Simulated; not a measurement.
# In2Co3S2, LDA: a self-consistent calculation at fixed positions

Program: an electronic-structure code (development build), plane waves with its own PAW datasets. The cell is strained, with displaced atoms. It was generated, and needn't be a real material.

## Input

Lengths are in Å, energies in eV and positions fractional. Keys for the starting density, mixing and convergence are left out.

```yaml
crystal:
  lattice:
    - [-0.045214, -3.06589, 4.378258]
    - [2.647152, -1.668442, -4.431921]
    - [2.899038, 1.663946, 4.371874]
  atoms:
    - { symbol: In, position: [0.001727, 0.008391, 0.995562] }
    - { symbol: Co, position: [0.985483, 0.509017, 0.518508] }
    - { symbol: Co, position: [0.480861, 0.975334, 0.490027] }
    - { symbol: Co, position: [0.013105, 0.994584, 0.503075] }
    - { symbol: S, position: [0.754508, 0.288967, 0.839143] }
    - { symbol: S, position: [0.2808, 0.749928, 0.19467] }
    - { symbol: In, position: [0.473803, 0.480869, 0.498376] }
kpoints:
  mp_grid: { grid: [4, 4, 4], shift: [0.0, 0.0, 0.0] }
magnetization:
  spin_polarized: false
scf:
  occupations: { method: fermi_dirac }
  lower_state_search: "off"
hamiltonian:
  pseudopotentials: { kind: paw }
  xc: lda
basis:
  ecutwfc: 420
```

## Result

- Free energy: -27843.7664 eV per cell, -3977.6809 eV per atom (its zero depends on the PAW datasets)
- Energy extrapolated to zero smearing: -27843.6671 eV per cell
- Valence electrons: 89
- k-points at the start of the run: 36
- Spin: not polarised

Electrons near each atom are the smooth valence density's integral over a sphere (radii in Å: In 1.40, Co 1.39, S 1.32). The spheres may overlap, only waves up to 11 Å⁻¹ are summed, and the values aren't ionic charges.

| Atom | Electrons |
|---|---|
| In 1 | 11.45 |
| Co 2 | 17.07 |
| Co 3 | 17.27 |
| Co 4 | 17.30 |
| S 5 | 5.48 |
| S 6 | 5.95 |
| In 7 | 11.54 |

Long-wave Fourier components of the smooth valence density, as its integral over the cell times exp(-iG·r), in electrons:

| h k l | d, Å | Re | Im |
|---|---|---|---|
| 0 0 1 | 4.583 | -40.7 | 0.87 |
| 0 1 0 | 4.449 | 13.6 | 2.04 |
| 1 0 0 | 4.417 | 14.1 | -3.27 |
| 1 -1 1 | 4.394 | 12.8 | 3.19 |
| 0 1 -1 | 3.891 | -2.73 | -0.84 |
| 1 -1 0 | 3.880 | -2.88 | -2.55 |
| 1 0 1 | 3.816 | -2.71 | 7.53 |
| 1 0 -1 | 2.784 | 5.96 | -0.19 |
| 0 1 1 | 2.772 | 5.56 | -5.04 |
| 1 -1 2 | 2.748 | 5.02 | -1.54 |
| 1 -2 1 | 2.712 | 5.99 | -0.02 |
| 1 1 0 | 2.701 | 5.96 | -3.80 |
| 2 -1 1 | 2.672 | 5.74 | 3.27 |
| 1 -1 -1 | 2.382 | 8.60 | 2.49 |

This state isn't known to be the ground state.
